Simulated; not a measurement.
# Si2DyTa2, PBE: a self-consistent calculation at fixed positions

Program: an electronic-structure code (development build), plane waves with its own PAW datasets. The cell is a known structure type with other elements put in, then strained and with its atoms displaced. It was generated, and needn't be a real material.

## Input

Lengths are in Å, energies in eV and positions fractional. Keys for the starting density, mixing and convergence are left out.

```yaml
crystal:
  lattice:
    - [-0.000362, 4.129755, -0.00713]
    - [4.166186, -0.000362, -0.022437]
    - [2.109907, 2.073275, -5.003348]
  atoms:
    - { symbol: Si, position: [0.373956, 0.376848, 0.23358] }
    - { symbol: Si, position: [0.619102, 0.623218, 0.784759] }
    - { symbol: Dy, position: [0.987112, 0.977452, 0.016927] }
    - { symbol: Ta, position: [0.741335, 0.261532, 0.496114] }
    - { symbol: Ta, position: [0.239423, 0.724729, 0.526997] }
kpoints:
  mp_grid: { grid: [5, 5, 4], shift: [0.5, 0.0, 0.5] }
magnetization:
  spin_polarized: true
scf:
  occupations: { method: cold, width: 0.019 }
hamiltonian:
  pseudopotentials: { kind: paw }
  xc: pbe
basis:
  ecutwfc: 420
```

## Result

- Free energy: -31742.4456 eV per cell, -6348.4891 eV per atom (its zero depends on the PAW datasets)
- Energy extrapolated to zero smearing: -31742.4457 eV per cell
- Valence electrons: 54
- k-points at the start of the run: 50
- Spin: collinear
- Total spin moment of the cell: about 4.8 μB

Electrons near each atom are the smooth valence density's integral over a sphere (radii in Å: Si 1.40, Dy 1.40, Ta 1.40). The spheres may overlap, only waves up to 11 Å⁻¹ are summed, and the values aren't ionic charges. The spin moments are the program's own, from other spheres that don't overlap.

| Atom | Electrons | Spin moment, μB |
|---|---|---|
| Si 1 | 4.12 | 0.00 |
| Si 2 | 4.14 | 0.00 |
| Dy 3 | 17.89 | 4.73 |
| Ta 4 | 11.58 | 0.01 |
| Ta 5 | 11.58 | 0.01 |

Long-wave Fourier components of the smooth valence density, as its integral over the cell times exp(-iG·r), in electrons:

| h k l | d, Å | Re | Im |
|---|---|---|---|
| 0 0 1 | 4.988 | -2.70 | -0.35 |
| 0 1 1 | 3.859 | 11.9 | 0.70 |
| 0 1 0 | 3.830 | 9.80 | 2.00 |
| 1 0 1 | 3.820 | 13.1 | -0.28 |
| 1 0 0 | 3.811 | 12.0 | 1.14 |
| 1 -1 0 | 2.933 | 1.76 | -0.93 |
| 1 1 1 | 2.933 | 1.61 | 0.96 |
| 0 1 2 | 2.613 | 12.8 | -0.97 |
| 1 0 2 | 2.595 | 9.74 | -1.37 |
| 1 0 -1 | 2.586 | 10.7 | 1.99 |
| 0 1 -1 | 2.585 | 13.9 | 3.04 |
| 1 1 2 | 2.539 | 21.8 | -0.35 |
| 1 -1 -1 | 2.534 | 21.6 | 1.45 |
| 1 -1 1 | 2.523 | 21.1 | -2.38 |

This state isn't known to be the ground state. An open f shell has many self-consistent states, and a run often ends in a higher one.
